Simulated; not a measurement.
# S8Ni6Yb, a composed functional: a self-consistent calculation at fixed positions

Program: an electronic-structure code (development build), plane waves with its own PAW datasets. The cell is a known structure type with other elements put in, at an estimated volume. It was generated, and needn't be a real material.

## Input

Lengths are in Å, energies in eV and positions fractional. Keys for the starting density, mixing and convergence are left out.

```yaml
crystal:
  lattice:
    - [6.26438426, 0.0, 0.0]
    - [0.06843703, 6.26400882, 0.0]
    - [0.06843703, 0.06769612, 6.26364336]
  atoms:
    - { symbol: S, position: [0.2397, 0.2397, 0.2397] }
    - { symbol: S, position: [0.7603, 0.7603, 0.7603] }
    - { symbol: S, position: [0.3772, 0.1266, 0.7468] }
    - { symbol: S, position: [0.7468, 0.3772, 0.1266] }
    - { symbol: S, position: [0.1266, 0.7468, 0.3772] }
    - { symbol: S, position: [0.6228, 0.8734, 0.2532] }
    - { symbol: S, position: [0.2532, 0.6228, 0.8734] }
    - { symbol: S, position: [0.8734, 0.2532, 0.6228] }
    - { symbol: Ni, position: [0.225, 0.41815, 0.56046] }
    - { symbol: Ni, position: [0.56046, 0.225, 0.41815] }
    - { symbol: Ni, position: [0.41815, 0.56046, 0.225] }
    - { symbol: Ni, position: [0.775, 0.58185, 0.43954] }
    - { symbol: Ni, position: [0.43954, 0.775, 0.58185] }
    - { symbol: Ni, position: [0.58185, 0.43954, 0.775] }
    - { symbol: Yb, position: [0.0, 0.0, 0.0] }
kpoints:
  mp_grid: { grid: [3, 3, 3], shift: [0.5, 0.5, 0.5] }
magnetization:
  spin_polarized: false
scf:
  occupations: { method: fermi_dirac, width: 0.0184 }
  lower_state_search: "off"
hamiltonian:
  pseudopotentials: { kind: paw }
  xc: { exchange: rpw86, correlation: pbe }
basis:
  ecutwfc: 420
```

## Result

- Free energy: -56402.7934 eV per cell, -3760.1862 eV per atom (its zero depends on the PAW datasets)
- Energy extrapolated to zero smearing: -56402.7850 eV per cell
- Valence electrons: 180
- k-points at the start of the run: 6
- Spin: not polarised

Electrons near each atom are the smooth valence density's integral over a sphere (radii in Å: S 1.32, Ni 1.38, Yb 1.40). The spheres may overlap, only waves up to 11 Å⁻¹ are summed, and the values aren't ionic charges.

| Atom | Electrons |
|---|---|
| S 1 | 5.40 |
| S 2 | 5.40 |
| S 3 | 5.32 |
| S 4 | 5.32 |
| S 5 | 5.32 |
| S 6 | 5.32 |
| S 7 | 5.32 |
| S 8 | 5.32 |
| Ni 9 | 17.84 |
| Ni 10 | 17.84 |
| Ni 11 | 17.84 |
| Ni 12 | 17.84 |
| Ni 13 | 17.84 |
| Ni 14 | 17.84 |
| Yb 15 | 22.02 |

Long-wave Fourier components of the smooth valence density, as its integral over the cell times exp(-iG·r), in electrons:

| h k l | d, Å | Re | Im |
|---|---|---|---|
| 1 0 0 | 6.264 | -33.1 | 0.00 |
| 0 0 1 | 6.264 | -33.1 | 0.00 |
| 0 1 0 | 6.264 | -33.1 | 0.00 |
| 1 1 0 | 4.453 | 33.2 | 0.00 |
| 0 1 1 | 4.453 | 33.2 | 0.00 |
| 1 0 1 | 4.453 | 33.2 | 0.00 |
| 0 1 -1 | 4.405 | 30.6 | 0.00 |
| 1 0 -1 | 4.405 | 30.6 | 0.00 |
| 1 -1 0 | 4.405 | 30.6 | 0.00 |
| 1 1 1 | 3.656 | 41.9 | 0.00 |
| 1 -1 1 | 3.603 | 25.0 | 0.00 |
| 1 -1 -1 | 3.603 | 25.0 | 0.00 |
| 1 1 -1 | 3.603 | 25.0 | 0.00 |
| 2 0 0 | 3.132 | 13.8 | 0.00 |

This state isn't known to be the ground state.
